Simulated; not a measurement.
# La2Fe2As2O2, a composed functional +U: a self-consistent calculation at fixed positions

Program: an electronic-structure code (development build), plane waves with its own PAW datasets. The cell is strained, with displaced atoms. It was generated, and needn't be a real material.

## Input

Lengths are in Å, energies in eV and positions fractional. Keys for the starting density, mixing and convergence are left out.

```yaml
crystal:
  lattice:
    - [4.1293, 0.036, 0.026277]
    - [0.036, 4.093817, -0.013214]
    - [0.056918, -0.028623, 8.593915]
  atoms:
    - { symbol: La, position: [0.218311, 0.283085, 0.1314] }
    - { symbol: La, position: [0.685164, 0.784607, 0.82765] }
    - { symbol: Fe, position: [0.740223, 0.196865, 0.49018] }
    - { symbol: Fe, position: [0.245243, 0.754087, 0.494416] }
    - { symbol: As, position: [0.18927, 0.243097, 0.65389] }
    - { symbol: As, position: [0.712098, 0.749968, 0.34587] }
    - { symbol: O, position: [0.737866, 0.199469, 0.008359] }
    - { symbol: O, position: [0.272643, 0.77854, 0.993789] }
kpoints:
  mp_grid: { grid: [4, 5, 2], shift: [0.5, 0.0, 0.0] }
magnetization:
  spin_polarized: false
scf:
  occupations: { method: fermi_dirac }
  lower_state_search: "off"
hamiltonian:
  pseudopotentials: { kind: paw }
  xc: { exchange: r2scan, correlation: pbe }
  hubbard: { projectors: atomic, sites: [{ species: Fe, l: d, u_eff: 1.88 }] }
basis:
  ecutwfc: 500
```

## Result

- Free energy: -32368.3618 eV per cell, -4046.0452 eV per atom (its zero depends on the PAW datasets)
- Energy extrapolated to zero smearing: -32368.3185 eV per cell
- Valence electrons: 96
- k-points at the start of the run: 20
- Spin: not polarised

Electrons near each atom are the smooth valence density's integral over a sphere (radii in Å: La 1.40, Fe 1.40, As 1.40, O 0.95). The spheres may overlap, only waves up to 11 Å⁻¹ are summed, and the values aren't ionic charges.

| Atom | Electrons |
|---|---|
| La 1 | 8.25 |
| La 2 | 8.25 |
| Fe 3 | 15.83 |
| Fe 4 | 15.75 |
| As 5 | 14.30 |
| As 6 | 14.38 |
| O 7 | 5.73 |
| O 8 | 5.75 |

Eigenvalues of the Hubbard occupation matrices (for one spin):

- Fe 3 3d: 0.52 0.70 0.77 0.83 0.91
- Fe 4 3d: 0.55 0.64 0.80 0.82 0.91

Long-wave Fourier components of the smooth valence density, as its integral over the cell times exp(-iG·r), in electrons:

| h k l | d, Å | Re | Im |
|---|---|---|---|
| 0 0 1 | 8.593 | -24.0 | -0.16 |
| 0 0 2 | 4.297 | 24.8 | 1.29 |
| 1 0 0 | 4.129 | -1.16 | 0.15 |
| 0 1 0 | 4.093 | 7.89 | 0.90 |
| 1 0 1 | 3.740 | 8.44 | 1.52 |
| 0 1 -1 | 3.705 | -11.9 | -3.69 |
| 1 0 -1 | 3.703 | -12.2 | -4.52 |
| 0 1 1 | 3.686 | 6.91 | 0.30 |
| 1 0 2 | 2.997 | -25.6 | -9.80 |
| 0 1 -2 | 2.974 | 31.7 | -2.48 |
| 1 0 -2 | 2.958 | 23.2 | 5.87 |
| 0 1 2 | 2.954 | -20.1 | 0.52 |
| 1 1 0 | 2.933 | 3.91 | -2.43 |
| 1 -1 0 | 2.882 | -5.50 | 12.7 |

This state isn't known to be the ground state.
